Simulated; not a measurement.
# CoO2H, a composed functional: a self-consistent calculation at fixed positions

Program: an electronic-structure code (development build), plane waves with its own PAW datasets. The cell is strained, with displaced atoms. It was generated, and needn't be a real material.

## Input

Lengths are in Å, energies in eV and positions fractional. Keys for the starting density, mixing and convergence are left out.

```yaml
crystal:
  lattice:
    - [2.892462, 0.037637, -0.000127]
    - [-1.413636, 2.455829, -0.043815]
    - [-1.435564, 0.727041, 4.461501]
  atoms:
    - { symbol: Co, position: [0.993755, 0.997006, 0.999193], spin: 3.0 }
    - { symbol: O, position: [0.400194, 0.594956, 0.213129] }
    - { symbol: O, position: [0.597176, 0.411424, 0.785371] }
    - { symbol: H, position: [0.499245, 0.49649, 0.502421] }
kpoints:
  mp_grid: { grid: [4, 4, 2], shift: [0, 0, 0] }
magnetization:
  spin_polarized: true
scf:
  occupations: { method: fermi_dirac, width: 0.0145 }
hamiltonian:
  pseudopotentials: { kind: paw }
  xc:
    exchange: hjs_pbesol
    correlation: pbesol
    exx: { coeff: 0.27, omega: 0.169 }
basis:
  ecutwfc: 420
```

## Result

The hybrid ran on the mesh above. Its free energy and density were then corrected to a 7×7×4 mesh, by adding the change that a PBEsol run showed between the two meshes.

- Free energy: -6242.4924 eV per cell, -1560.6231 eV per atom (its zero depends on the PAW datasets)
- Valence electrons: 30
- k-points at the start of the run: 20
- Spin: collinear, with every site's spin moment under 0.01 μB

Electrons near each atom are the smooth valence density's integral over a sphere (radii in Å: Co 1.39, O 0.95, H 0.66). The spheres may overlap, only waves up to 11 Å⁻¹ are summed, and the values aren't ionic charges.

| Atom | Electrons |
|---|---|
| Co 1 | 17.82 |
| O 2 | 5.78 |
| O 3 | 5.79 |
| H 4 | 0.68 |

Long-wave Fourier components of the smooth valence density, as the integral over the cell of the density times exp(-iG·r), in electrons:

| h k l | d, Å | Re | Im |
|---|---|---|---|
| 0 0 1 | 4.474 | 16.1 | 0.09 |
| 1 0 0 | 2.474 | 4.49 | 0.39 |
| 0 1 0 | 2.447 | 4.30 | 0.33 |
| 1 -1 -1 | 2.420 | 4.41 | 0.02 |
| 1 0 -1 | 2.377 | 14.1 | 0.39 |
| 1 -1 0 | 2.330 | 13.8 | 0.29 |
| 0 1 1 | 2.294 | 13.4 | 0.21 |
| 0 0 2 | 2.237 | 4.49 | 0.04 |
| 0 1 -1 | 2.025 | 5.55 | 0.26 |
| 1 0 1 | 2.001 | 5.32 | 0.36 |
| 1 -1 -2 | 1.971 | 5.37 | 0.02 |
| 1 0 -2 | 1.856 | 13.9 | 0.24 |
| 1 -1 1 | 1.834 | 13.7 | 0.41 |
| 0 1 2 | 1.788 | 13.3 | 0.20 |

This state isn't known to be the ground state. A hybrid can settle in a wrong state on a partly filled d or f shell, so these values are doubtful.
